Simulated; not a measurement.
# PbGeS4Li2, PBE: a self-consistent calculation at fixed positions

Program: an electronic-structure code (development build), plane waves with its own PAW datasets. The cell is strained, with displaced atoms. It was generated, and needn't be a real material.

## Input

Lengths are in Å, energies in eV and positions fractional. Keys for the starting density, mixing and convergence are left out.

```yaml
crystal:
  lattice:
    - [-3.443341, 3.450886, 4.022617]
    - [3.35926, -3.428027, 3.932736]
    - [3.342662, 3.327348, -4.003405]
  atoms:
    - { symbol: Pb, position: [0.03125, 0.047464, 0.02203] }
    - { symbol: Ge, position: [0.50894, 0.454035, 0.931487] }
    - { symbol: S, position: [0.488727, 0.486679, 0.575545] }
    - { symbol: S, position: [0.57404, 0.112381, 0.948119] }
    - { symbol: S, position: [0.861568, 0.85537, 0.335674] }
    - { symbol: S, position: [0.164636, 0.529305, 0.052795] }
    - { symbol: Li, position: [0.783713, 0.31178, 0.504987] }
    - { symbol: Li, position: [0.240538, 0.75294, 0.496556] }
kpoints:
  mp_grid: { grid: [4, 4, 4], shift: [0.5, 0.0, 0.0] }
magnetization:
  spin_polarized: false
scf:
  occupations: { method: fermi_dirac, width: 0.0606 }
  lower_state_search: "off"
hamiltonian:
  pseudopotentials: { kind: paw }
  xc: pbe
basis:
  ecutwfc: 420
```

## Result

- Free energy: -20224.4105 eV per cell, -2528.0513 eV per atom (its zero depends on the PAW datasets)
- Energy extrapolated to zero smearing: -20224.4105 eV per cell
- Valence electrons: 58
- k-points at the start of the run: 32
- Spin: not polarised

Electrons near each atom are the smooth valence density's integral over a sphere (radii in Å: Pb 1.40, Ge 1.40, S 1.32, Li 1.40). The spheres may overlap, only waves up to 11 Å⁻¹ are summed, and the values aren't ionic charges.

| Atom | Electrons |
|---|---|
| Pb 1 | 11.80 |
| Ge 2 | 12.96 |
| S 3 | 5.33 |
| S 4 | 5.31 |
| S 5 | 5.25 |
| S 6 | 5.20 |
| Li 7 | 2.54 |
| Li 8 | 2.97 |

Long-wave Fourier components of the smooth valence density, as its integral over the cell times exp(-iG·r), in electrons:

| h k l | d, Å | Re | Im |
|---|---|---|---|
| 1 0 -1 | 5.178 | -0.44 | 8.40 |
| 1 0 0 | 5.171 | -4.01 | -0.21 |
| 0 1 -1 | 5.145 | -3.35 | -1.85 |
| 0 1 0 | 5.072 | -4.59 | -5.16 |
| 1 -1 0 | 4.836 | 18.5 | -1.42 |
| 0 0 1 | 4.694 | 18.4 | 1.61 |
| 1 1 -1 | 3.977 | 6.92 | -2.43 |
| 1 -1 1 | 3.388 | 13.8 | 1.04 |
| 1 -1 -1 | 3.349 | 8.88 | -1.43 |
| 2 0 -1 | 3.101 | 15.5 | -16.4 |
| 1 1 -2 | 3.051 | 20.9 | -2.44 |
| 0 2 -1 | 3.044 | 17.7 | -9.71 |
| 1 1 0 | 3.018 | 19.5 | 5.73 |
| 2 -1 0 | 2.870 | 0.67 | 6.42 |

This state isn't known to be the ground state.
